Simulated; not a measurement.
# CdSnNa2S4, a composed functional: a self-consistent calculation at fixed positions

Program: an electronic-structure code (development build), plane waves with its own PAW datasets. The cell is strained, with displaced atoms. It was generated, and needn't be a real material.

## Input

Lengths are in Å, energies in eV and positions fractional. Keys for the starting density, mixing and convergence are left out.

```yaml
crystal:
  lattice:
    - [4.648642, 4.746109, -0.005258]
    - [4.624176, -4.722004, 0.007136]
    - [4.642556, 0.018222, -4.677227]
  atoms:
    - { symbol: Cd, position: [0.006234, 0.004813, 0.495075] }
    - { symbol: Sn, position: [0.266664, 0.75259, 0.986047] }
    - { symbol: Na, position: [0.791065, 0.180549, 0.009413] }
    - { symbol: Na, position: [0.536516, 0.47715, 0.478564] }
    - { symbol: S, position: [0.602518, 0.822512, 0.011652] }
    - { symbol: S, position: [0.160313, 0.39393, 0.023175] }
    - { symbol: S, position: [0.330887, 0.079708, 0.562201] }
    - { symbol: S, position: [0.940443, 0.682085, 0.392514] }
kpoints:
  mp_grid: { grid: [4, 4, 4], shift: [0.0, 0.0, 0.0] }
magnetization:
  spin_polarized: false
scf:
  occupations: { method: fermi_dirac }
  lower_state_search: "off"
hamiltonian:
  pseudopotentials: { kind: paw }
  xc: { exchange: r2scan, correlation: pbe }
basis:
  ecutwfc: 500
```

## Result

- Free energy: -20914.4789 eV per cell, -2614.3099 eV per atom (its zero depends on the PAW datasets)
- Energy extrapolated to zero smearing: -20914.4789 eV per cell
- Valence electrons: 76
- k-points at the start of the run: 36
- Spin: not polarised

Electrons near each atom are the smooth valence density's integral over a sphere (radii in Å: Cd 1.40, Sn 1.40, Na 1.40, S 1.32). The spheres may overlap, only waves up to 11 Å⁻¹ are summed, and the values aren't ionic charges.

| Atom | Electrons |
|---|---|
| Cd 1 | 18.68 |
| Sn 2 | 12.54 |
| Na 3 | 8.18 |
| Na 4 | 8.36 |
| S 5 | 5.43 |
| S 6 | 5.46 |
| S 7 | 5.45 |
| S 8 | 5.49 |

Long-wave Fourier components of the smooth valence density, as the integral over the cell of the density times exp(-iG·r), in electrons:

| h k l | d, Å | Re | Im |
|---|---|---|---|
| 1 0 1 | 5.423 | -7.46 | -6.82 |
| 1 0 0 | 5.409 | 11.3 | -6.13 |
| 0 1 0 | 5.400 | 13.5 | 5.93 |
| 0 1 1 | 5.395 | -8.03 | 9.43 |
| 1 -1 0 | 4.734 | 8.25 | 2.78 |
| 0 0 1 | 4.678 | -4.71 | -3.14 |
| 1 1 1 | 4.636 | -5.30 | 1.51 |
| 1 -1 1 | 3.332 | -33.9 | 17.7 |
| 1 -1 -1 | 3.323 | -33.3 | 21.1 |
| 2 0 1 | 3.321 | -36.3 | -4.29 |
| 0 2 1 | 3.304 | -34.9 | 3.83 |
| 1 1 2 | 3.295 | 25.4 | 1.84 |
| 1 1 0 | 3.291 | 25.8 | -1.23 |
| 2 -1 1 | 2.853 | -12.0 | 0.04 |

This state isn't known to be the ground state.
